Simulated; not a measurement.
# As2Sc2, PBE: a self-consistent calculation at fixed positions

Program: an electronic-structure code (development build), plane waves with its own PAW datasets. The cell is disordered. It was generated, and needn't be a real material.

## Input

Lengths are in Å, energies in eV and positions fractional. Keys for the starting density, mixing and convergence are left out.

```yaml
crystal:
  lattice:
    - [3.713458, 0.162752, 1.09719]
    - [1.577707, 5.116572, -0.101571]
    - [-0.033917, 0.071597, 4.728983]
  atoms:
    - { symbol: As, position: [0.784774, 0.806294, 0.117142] }
    - { symbol: As, position: [0.813598, 0.06346, 0.672172] }
    - { symbol: Sc, position: [0.161954, 0.27104, 0.166839] }
    - { symbol: Sc, position: [0.498433, 0.654099, 0.680877] }
kpoints:
  mp_grid: { grid: [5, 4, 4], shift: [0.5, 0.5, 0.5] }
magnetization:
  spin_polarized: false
scf:
  occupations: { method: fermi_dirac }
  lower_state_search: "off"
hamiltonian:
  pseudopotentials: { kind: paw }
  xc: pbe
basis:
  ecutwfc: 420
```

## Result

- Free energy: -13986.6052 eV per cell, -3496.6513 eV per atom (its zero depends on the PAW datasets)
- Energy extrapolated to zero smearing: -13986.5547 eV per cell
- Valence electrons: 52
- k-points at the start of the run: 40
- Spin: not polarised

Electrons near each atom are the smooth valence density's integral over a sphere (radii in Å: As 1.40, Sc 1.40). The spheres may overlap, only waves up to 11 Å⁻¹ are summed, and the values aren't ionic charges.

| Atom | Electrons |
|---|---|
| As 1 | 14.17 |
| As 2 | 14.13 |
| Sc 3 | 9.43 |
| Sc 4 | 9.51 |

Long-wave Fourier components of the smooth valence density, as its integral over the cell times exp(-iG·r), in electrons:

| h k l | d, Å | Re | Im |
|---|---|---|---|
| 0 1 0 | 5.052 | 10.1 | 5.63 |
| 0 0 1 | 4.520 | 4.00 | 2.96 |
| 0 1 -1 | 3.557 | -0.14 | 0.15 |
| 1 0 0 | 3.513 | 3.28 | 14.9 |
| 1 1 0 | 3.475 | -3.75 | 4.91 |
| 1 0 1 | 3.280 | -2.22 | -6.93 |
| 0 1 1 | 3.208 | -1.15 | 7.14 |
| 1 1 1 | 3.104 | -14.5 | 22.5 |
| 0 2 0 | 2.526 | -7.72 | -4.24 |
| 1 -1 0 | 2.519 | 15.7 | 17.7 |
| 1 1 -1 | 2.502 | -12.0 | -16.0 |
| 1 -1 1 | 2.497 | -0.87 | -10.1 |
| 1 2 0 | 2.477 | 1.46 | 7.90 |
| 1 0 -1 | 2.447 | 8.39 | 5.67 |

This state isn't known to be the ground state.
